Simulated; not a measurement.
# Co2Se2, PBE +U: a self-consistent calculation at fixed positions

Program: an electronic-structure code (development build), plane waves with its own PAW datasets. The cell is a known structure type with other elements put in, at an estimated volume. It was generated, and needn't be a real material.

## Input

Lengths are in Å, energies in eV and positions fractional. Keys for the starting density, mixing and convergence are left out.

```yaml
crystal:
  lattice:
    - [5.36414907, 2.68207453, 2.68207453]
    - [2.68207453, 5.36414907, 2.68207453]
    - [2.68207453, 2.68207453, 5.36414907]
  atoms:
    - { symbol: Co, position: [0.0, 0.0, 0.0], spin: 3.0 }
    - { symbol: Co, position: [0.5, 0.5, 0.5], spin: 3.0 }
    - { symbol: Se, position: [0.25, 0.25, 0.25] }
    - { symbol: Se, position: [0.75, 0.75, 0.75] }
kpoints:
  mp_grid: { grid: [6, 6, 6], shift: [0.0, 0.0, 0.0] }
magnetization:
  spin_polarized: true
scf:
  occupations: { method: fermi_dirac, width: 0.0894 }
hamiltonian:
  pseudopotentials: { kind: paw }
  xc: pbe
  hubbard:
    projectors: all-electron-ortho-atomic
    sites: [{ species: Co, l: d, u_eff: 5.01 }]
basis:
  ecutwfc: 420
```

## Result

- Free energy: -21186.9685 eV per cell, -5296.7421 eV per atom (its zero depends on the PAW datasets)
- Energy extrapolated to zero smearing: -21186.9683 eV per cell
- Valence electrons: 66
- k-points at the start of the run: 112 (the crystal's symmetry wasn't imposed)
- Spin: collinear
- Total spin moment of the cell: about 0.0 μB

Electrons near each atom are the smooth valence density's integral over a sphere (radii in Å: Co 1.39, Se 1.40). The spheres may overlap, only waves up to 11 Å⁻¹ are summed, and the values aren't ionic charges. The spin moments are the program's own, from other spheres that don't overlap.

| Atom | Electrons | Spin moment, μB |
|---|---|---|
| Co 1 | 16.03 | -2.56 |
| Co 2 | 16.03 | 2.56 |
| Se 3 | 15.19 | 0.00 |
| Se 4 | 15.19 | 0.00 |

Long-wave Fourier components of the smooth valence density, as the integral over the cell of the density times exp(-iG·r), in electrons:

| h k l | d, Å | Re | Im |
|---|---|---|---|
| 0 1 1 | 3.097 | 2.95 | 0.00 |
| 1 0 1 | 3.097 | 2.95 | 0.00 |
| 1 1 0 | 3.097 | 3.02 | 0.00 |
| 2 2 2 | 3.097 | 2.95 | 0.00 |
| 2 1 1 | 2.682 | 43.5 | 0.00 |
| 1 1 2 | 2.682 | 43.5 | 0.00 |
| 1 2 1 | 2.682 | 43.5 | 0.00 |
| 1 -1 0 | 1.897 | 32.9 | 0.00 |
| 1 0 -1 | 1.897 | 33.1 | 0.00 |
| 0 1 -1 | 1.897 | 33.1 | 0.00 |
| 3 2 3 | 1.897 | 32.9 | 0.00 |
| 2 3 3 | 1.897 | 32.9 | 0.00 |
| 3 3 2 | 1.897 | 33.1 | 0.00 |
| 2 0 0 | 1.617 | 3.41 | 0.00 |

This state isn't known to be the ground state.
